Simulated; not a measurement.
# Fe2F6, a composed functional +U: a self-consistent calculation at fixed positions

Program: an electronic-structure code (development build), plane waves with its own PAW datasets. The cell is a slab in vacuum. It was generated, and needn't be a real material.

## Input

Lengths are in Å, energies in eV and positions fractional. Keys for the starting density, mixing and convergence are left out.

```yaml
crystal:
  lattice:
    - [5.01809, 0.0, 0.0]
    - [2.545884, 4.265399, 0.0]
    - [0.0, 0.0, 18.134735]
  atoms:
    - { symbol: Fe, position: [0.748704, 0.663436, 0.216743] }
    - { symbol: Fe, position: [0.36639, 0.348182, 0.093529] }
    - { symbol: F, position: [0.661073, 0.112852, 0.02894] }
    - { symbol: F, position: [0.330466, 0.750476, 0.035306] }
    - { symbol: F, position: [0.101221, 0.315722, 0.035466] }
    - { symbol: F, position: [0.06756, 0.657906, 0.157108] }
    - { symbol: F, position: [0.425134, 0.029949, 0.163799] }
    - { symbol: F, position: [0.683631, 0.404967, 0.157119] }
kpoints:
  mp_grid: { grid: [4, 4, 1], shift: [0.5, 0.0, 0.0] }
magnetization:
  spin_polarized: false
scf:
  occupations: { method: fermi_dirac }
  lower_state_search: "off"
hamiltonian:
  pseudopotentials: { kind: paw }
  xc:
    exchange: { pbe: { weight: 1.0, kappa: 1.105, mu: 0.2176 } }
    correlation: pbe
  hubbard:
    projectors: all-electron-ortho-atomic
    sites: [{ species: Fe, l: d, u: 3.15, j: 0.45 }]
basis:
  ecutwfc: 420
```

## Result

- Free energy: -13809.1337 eV per cell, -1726.1417 eV per atom (its zero depends on the PAW datasets)
- Energy extrapolated to zero smearing: -13808.9967 eV per cell
- Valence electrons: 74
- k-points at the start of the run: 8
- Spin: not polarised

Electrons near each atom are the smooth valence density's integral over a sphere (radii in Å: Fe 1.40, F 0.96). The spheres may overlap, only waves up to 11 Å⁻¹ are summed, and the values aren't ionic charges.

| Atom | Electrons |
|---|---|
| Fe 1 | 15.62 |
| Fe 2 | 16.54 |
| F 3 | 6.59 |
| F 4 | 6.48 |
| F 5 | 6.58 |
| F 6 | 6.71 |
| F 7 | 6.69 |
| F 8 | 6.70 |

Eigenvalues of the Hubbard occupation matrices (for one spin):

- Fe 1 3d: 0.13 0.15 0.98 0.99 0.99
- Fe 2 3d: 0.27 0.34 0.57 0.93 0.95

Long-wave Fourier components of the smooth valence density, as its integral over the cell times exp(-iG·r), in electrons:

| h k l | d, Å | Re | Im |
|---|---|---|---|
| 0 0 1 | 18.135 | 48.3 | -45.9 |
| 0 0 2 | 9.067 | 2.37 | -47.2 |
| 0 0 3 | 6.045 | -14.9 | -16.8 |
| 0 0 4 | 4.534 | -0.12 | 1.14 |
| 1 1 0 | 4.342 | -14.7 | 6.94 |
| 1 0 0 | 4.309 | -12.5 | -0.12 |
| 0 1 0 | 4.265 | -14.4 | -2.30 |
| 1 1 1 | 4.222 | -3.42 | 23.5 |
| 1 1 -1 | 4.222 | -5.32 | -3.98 |
| 1 0 1 | 4.192 | -3.08 | -1.53 |
| 1 0 -1 | 4.192 | -16.1 | -15.8 |
| 0 1 1 | 4.152 | -2.08 | 2.82 |
| 0 1 -1 | 4.152 | -11.7 | -21.7 |
| 1 1 2 | 3.916 | 20.0 | 18.6 |

This state isn't known to be the ground state.
